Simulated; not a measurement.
# O24Ti8Hg8, r2SCAN: a self-consistent calculation at fixed positions

Program: an electronic-structure code (development build), plane waves with its own PAW datasets. The cell is a slab in vacuum. It was generated, and needn't be a real material.

## Input

Lengths are in Å, energies in eV and positions fractional. Keys for the starting density, mixing and convergence are left out.

```yaml
crystal:
  lattice:
    - [5.42069, 0.0, 0.0]
    - [-0.019761, 5.429601, 0.0]
    - [0.0, 0.0, 31.7241589]
  atoms:
    - { symbol: O, position: [0.554682, 0.338221, 0.26970623] }
    - { symbol: O, position: [0.073358, 0.841092, 0.39772387] }
    - { symbol: O, position: [0.548234, 0.337233, 0.52250139] }
    - { symbol: O, position: [0.038718, 0.839207, 0.65185481] }
    - { symbol: O, position: [0.950977, 0.5339, 0.31849568] }
    - { symbol: O, position: [0.431191, 0.067399, 0.44793077] }
    - { symbol: O, position: [0.915595, 0.533967, 0.5681905] }
    - { symbol: O, position: [0.403517, 0.012589, 0.70094581] }
    - { symbol: O, position: [0.456943, 0.628255, 0.34312089] }
    - { symbol: O, position: [0.912227, 0.12328, 0.46946114] }
    - { symbol: O, position: [0.414394, 0.620411, 0.59686076] }
    - { symbol: O, position: [0.908948, 0.095276, 0.7320654] }
    - { symbol: O, position: [0.366815, 0.12065, 0.34708191] }
    - { symbol: O, position: [0.824871, 0.569721, 0.47425693] }
    - { symbol: O, position: [0.344832, 0.108433, 0.59597495] }
    - { symbol: O, position: [0.834168, 0.588881, 0.72482264] }
    - { symbol: O, position: [0.241561, 0.887472, 0.26793461] }
    - { symbol: O, position: [0.7148, 0.324751, 0.39723463] }
    - { symbol: O, position: [0.220204, 0.810298, 0.52423453] }
    - { symbol: O, position: [0.706867, 0.296271, 0.64395398] }
    - { symbol: O, position: [0.848263, 0.03669, 0.32342182] }
    - { symbol: O, position: [0.345663, 0.509898, 0.44844121] }
    - { symbol: O, position: [0.813348, 0.011601, 0.5764298] }
    - { symbol: O, position: [0.313879, 0.550773, 0.6963974] }
    - { symbol: Ti, position: [0.634771, 0.351731, 0.33333536] }
    - { symbol: Ti, position: [0.148809, 0.838397, 0.45676453] }
    - { symbol: Ti, position: [0.631703, 0.328749, 0.58265088] }
    - { symbol: Ti, position: [0.124693, 0.812793, 0.70774017] }
    - { symbol: Ti, position: [0.143758, 0.841311, 0.33395652] }
    - { symbol: Ti, position: [0.632062, 0.342552, 0.45727968] }
    - { symbol: Ti, position: [0.110717, 0.819892, 0.58400394] }
    - { symbol: Ti, position: [0.59976, 0.30234, 0.70790665] }
    - { symbol: Hg, position: [0.128319, 0.340106, 0.26890444] }
    - { symbol: Hg, position: [0.636897, 0.839842, 0.39691816] }
    - { symbol: Hg, position: [0.124098, 0.354015, 0.52815549] }
    - { symbol: Hg, position: [0.643079, 0.771489, 0.64912749] }
    - { symbol: Hg, position: [0.63928, 0.84509, 0.2717849] }
    - { symbol: Hg, position: [0.148546, 0.332068, 0.39563263] }
    - { symbol: Hg, position: [0.587775, 0.810633, 0.51966412] }
    - { symbol: Hg, position: [0.09748, 0.302712, 0.64463561] }
kpoints:
  mp_grid: { grid: [4, 4, 1], shift: [0.5, 0.0, 0.0] }
magnetization:
  spin_polarized: false
scf:
  occupations: { method: fermi_dirac }
  lower_state_search: "off"
hamiltonian:
  pseudopotentials: { kind: paw }
  xc: r2scan
efield:
  axis: 3
  dipole_correction: true
basis:
  ecutwfc: 500
```

## Result

- Free energy: -144313.8373 eV per cell, -3607.8459 eV per atom (its zero depends on the PAW datasets)
- Energy extrapolated to zero smearing: -144313.7994 eV per cell
- Valence electrons: 400
- k-points at the start of the run: 8
- Spin: not polarised

Electrons near each atom are the smooth valence density's integral over a sphere (radii in Å: O 0.95, Ti 1.40, Hg 1.40). The spheres may overlap, only waves up to 11 Å⁻¹ are summed, and the values aren't ionic charges.

| Atom | Electrons |
|---|---|
| O 1 | 5.51 |
| O 2 | 5.69 |
| O 3 | 5.68 |
| O 4 | 5.74 |
| O 5 | 5.71 |
| O 6 | 5.74 |
| O 7 | 5.83 |
| O 8 | 5.74 |
| O 9 | 5.76 |
| O 10 | 5.66 |
| O 11 | 5.70 |
| O 12 | 5.52 |
| O 13 | 5.72 |
| O 14 | 5.78 |
| O 15 | 5.67 |
| O 16 | 5.56 |
| O 17 | 5.51 |
| O 18 | 5.69 |
| O 19 | 5.74 |
| O 20 | 5.70 |
| O 21 | 5.69 |
| O 22 | 5.76 |
| O 23 | 5.70 |
| O 24 | 5.73 |
| Ti 25 | 11.68 |
| Ti 26 | 11.19 |
| Ti 27 | 11.66 |
| Ti 28 | 12.03 |
| Ti 29 | 11.33 |
| Ti 30 | 12.78 |
| Ti 31 | 11.52 |
| Ti 32 | 10.99 |
| Hg 33 | 18.41 |
| Hg 34 | 18.39 |
| Hg 35 | 18.61 |
| Hg 36 | 18.46 |
| Hg 37 | 18.41 |
| Hg 38 | 18.45 |
| Hg 39 | 18.56 |
| Hg 40 | 18.48 |

Long-wave Fourier components of the smooth valence density, as its integral over the cell times exp(-iG·r), in electrons:

| h k l | d, Å | Re | Im |
|---|---|---|---|
| 0 0 1 | 31.724 | -253 | -17.1 |
| 0 0 2 | 15.862 | -1.83 | -1.10 |
| 0 0 3 | 10.575 | 82.6 | 19.7 |
| 0 0 4 | 7.931 | 1.48 | -1.65 |
| 0 0 5 | 6.345 | -44.8 | -18.3 |
| 0 1 0 | 5.430 | -5.15 | -0.10 |
| 1 0 0 | 5.421 | -3.72 | 0.54 |
| 0 1 1 | 5.352 | 2.41 | -3.35 |
| 0 1 -1 | 5.352 | 10.9 | 2.79 |
| 1 0 1 | 5.343 | -0.55 | 9.36 |
| 1 0 -1 | 5.343 | 9.97 | -8.14 |
| 0 0 6 | 5.287 | -7.45 | -2.46 |
| 0 1 2 | 5.137 | -4.38 | 5.09 |
| 0 1 -2 | 5.137 | -11.4 | -5.38 |

This state isn't known to be the ground state.
